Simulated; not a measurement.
# Ca4Ga4Pt4, r2SCAN: a self-consistent calculation at fixed positions

Program: an electronic-structure code (development build), plane waves with its own PAW datasets. The cell is a slab in vacuum. It was generated, and needn't be a real material.

## Input

Lengths are in Å, energies in eV and positions fractional. Keys for the starting density, mixing and convergence are left out.

```yaml
crystal:
  lattice:
    - [7.040302, 0.0, 0.0]
    - [0.002399, 4.343918, 0.0]
    - [0.0, 0.0, 16.307512]
  atoms:
    - { symbol: Ca, position: [0.029011, 0.237809, 0.33007] }
    - { symbol: Ca, position: [0.495026, 0.785233, 0.103608] }
    - { symbol: Ca, position: [0.488938, 0.26037, 0.363542] }
    - { symbol: Ca, position: [0.997762, 0.789011, 0.147689] }
    - { symbol: Ga, position: [0.177202, 0.26232, 0.0329] }
    - { symbol: Ga, position: [0.311483, 0.756952, 0.258397] }
    - { symbol: Ga, position: [0.672736, 0.277042, 0.184802] }
    - { symbol: Ga, position: [0.820951, 0.745963, 0.408634] }
    - { symbol: Pt, position: [0.289341, 0.250966, 0.174558] }
    - { symbol: Pt, position: [0.195662, 0.765583, 0.412681] }
    - { symbol: Pt, position: [0.78296, 0.263843, 0.049241] }
    - { symbol: Pt, position: [0.704907, 0.766177, 0.273958] }
kpoints:
  mp_grid: { grid: [3, 4, 1], shift: [0.0, 0.0, 0.0] }
magnetization:
  spin_polarized: false
scf:
  occupations: { method: fermi_dirac, width: 0.0726 }
  lower_state_search: "off"
hamiltonian:
  pseudopotentials: { kind: paw }
  xc: r2scan
basis:
  ecutwfc: 500
```

## Result

- Free energy: -72600.4184 eV per cell, -6050.0349 eV per atom (its zero depends on the PAW datasets)
- Energy extrapolated to zero smearing: -72600.3547 eV per cell
- Valence electrons: 164
- k-points at the start of the run: 7
- Spin: not polarised

Electrons near each atom are the smooth valence density's integral over a sphere (radii in Å: Ca 1.40, Ga 1.40, Pt 1.40). The spheres may overlap, only waves up to 11 Å⁻¹ are summed, and the values aren't ionic charges.

| Atom | Electrons |
|---|---|
| Ca 1 | 8.57 |
| Ca 2 | 8.58 |
| Ca 3 | 8.45 |
| Ca 4 | 8.54 |
| Ga 5 | 11.91 |
| Ga 6 | 12.27 |
| Ga 7 | 12.38 |
| Ga 8 | 12.11 |
| Pt 9 | 17.23 |
| Pt 10 | 16.99 |
| Pt 11 | 16.97 |
| Pt 12 | 17.17 |

Long-wave Fourier components of the smooth valence density, as the integral over the cell of the density times exp(-iG·r), in electrons:

| h k l | d, Å | Re | Im |
|---|---|---|---|
| 0 0 1 | 16.308 | 15.9 | -111 |
| 0 0 2 | 8.154 | -15.2 | -5.72 |
| 1 0 0 | 7.040 | 0.69 | -2.30 |
| 1 0 1 | 6.464 | -5.20 | 12.2 |
| 1 0 -1 | 6.464 | -2.59 | -2.29 |
| 0 0 3 | 5.436 | 8.09 | -28.2 |
| 1 0 2 | 5.329 | 20.2 | 8.76 |
| 1 0 -2 | 5.329 | 16.6 | -9.73 |
| 0 1 0 | 4.344 | 2.53 | -0.16 |
| 1 0 3 | 4.303 | 7.26 | -7.44 |
| 1 0 -3 | 4.303 | 11.4 | 23.5 |
| 0 1 1 | 4.197 | 5.52 | -42.3 |
| 0 1 -1 | 4.197 | -8.62 | -37.0 |
| 0 0 4 | 4.077 | -8.86 | 3.43 |

This state isn't known to be the ground state.
